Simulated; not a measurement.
# Se4Tl4, r2SCAN with spin-orbit coupling: a self-consistent calculation at fixed positions

Program: an electronic-structure code (development build), plane waves with its own PAW datasets. The cell is a known structure type with other elements put in, then strained and with its atoms displaced. It was generated, and needn't be a real material.

## Input

Lengths are in Å, energies in eV and positions fractional. Keys for the starting density, mixing and convergence are left out.

```yaml
crystal:
  lattice:
    - [4.228406, -0.00576, 0.005183]
    - [-0.006201, 4.563402, -0.009475]
    - [0.014879, -0.025266, 12.157867]
  atoms:
    - { symbol: Se, position: [0.996485, 0.473067, 0.283887] }
    - { symbol: Se, position: [0.482457, 0.500269, 0.758482] }
    - { symbol: Se, position: [0.021259, 0.504145, 0.737891] }
    - { symbol: Se, position: [0.482232, 0.512009, 0.23193] }
    - { symbol: Tl, position: [0.00751, 0.021092, 0.99148] }
    - { symbol: Tl, position: [0.529454, 0.032764, 0.509211] }
    - { symbol: Tl, position: [0.505476, 0.497996, 0.981891] }
    - { symbol: Tl, position: [0.975727, 0.488616, 0.492408] }
kpoints:
  mp_grid: { grid: [4, 4, 2], shift: [0.5, 0.5, 0.5] }
magnetization:
  noncollinear: true
  spin_orbit: true
scf:
  occupations: { method: fermi_dirac, width: 0.0109 }
hamiltonian:
  pseudopotentials: { kind: paw_fr }
  xc: r2scan
basis:
  ecutwfc: 500
```

## Result

- Free energy: -67596.5336 eV per cell, -8449.5667 eV per atom (its zero depends on the PAW datasets)
- Energy extrapolated to zero smearing: -67596.5312 eV per cell
- Valence electrons: 116
- k-points at the start of the run: 16
- Spin: spinor wavefunctions, with every site's spin moment under 0.01 μB

Electrons near each atom are the smooth valence density's integral over a sphere (radii in Å: Se 1.40, Tl 1.40). The spheres may overlap, only waves up to 11 Å⁻¹ are summed, and the values aren't ionic charges.

| Atom | Electrons |
|---|---|
| Se 1 | 15.44 |
| Se 2 | 15.73 |
| Se 3 | 15.70 |
| Se 4 | 15.35 |
| Tl 5 | 11.25 |
| Tl 6 | 11.26 |
| Tl 7 | 11.34 |
| Tl 8 | 11.41 |

Long-wave Fourier components of the smooth valence density, as the integral over the cell of the density times exp(-iG·r), in electrons:

| h k l | d, Å | Re | Im |
|---|---|---|---|
| 0 0 1 | 12.158 | -1.94 | 2.58 |
| 0 0 2 | 6.079 | -12.5 | 5.41 |
| 0 1 0 | 4.563 | -53.3 | -4.87 |
| 0 1 -1 | 4.278 | 3.03 | 2.00 |
| 0 1 1 | 4.266 | 0.30 | 1.49 |
| 1 0 0 | 4.228 | 0.06 | -1.29 |
| 0 0 3 | 4.053 | 3.80 | 2.01 |
| 1 0 1 | 3.997 | -4.07 | -4.54 |
| 1 0 -1 | 3.991 | -7.77 | -1.93 |
| 0 1 -2 | 3.657 | 45.5 | 1.53 |
| 0 1 2 | 3.642 | 47.6 | -7.15 |
| 1 0 2 | 3.475 | 0.54 | 11.7 |
| 1 0 -2 | 3.467 | 1.50 | 1.11 |
| 1 -1 0 | 3.106 | -0.10 | 5.70 |

A later search on this cell and these settings reached a state 2.6 meV per atom lower, so the state above isn't the ground state.
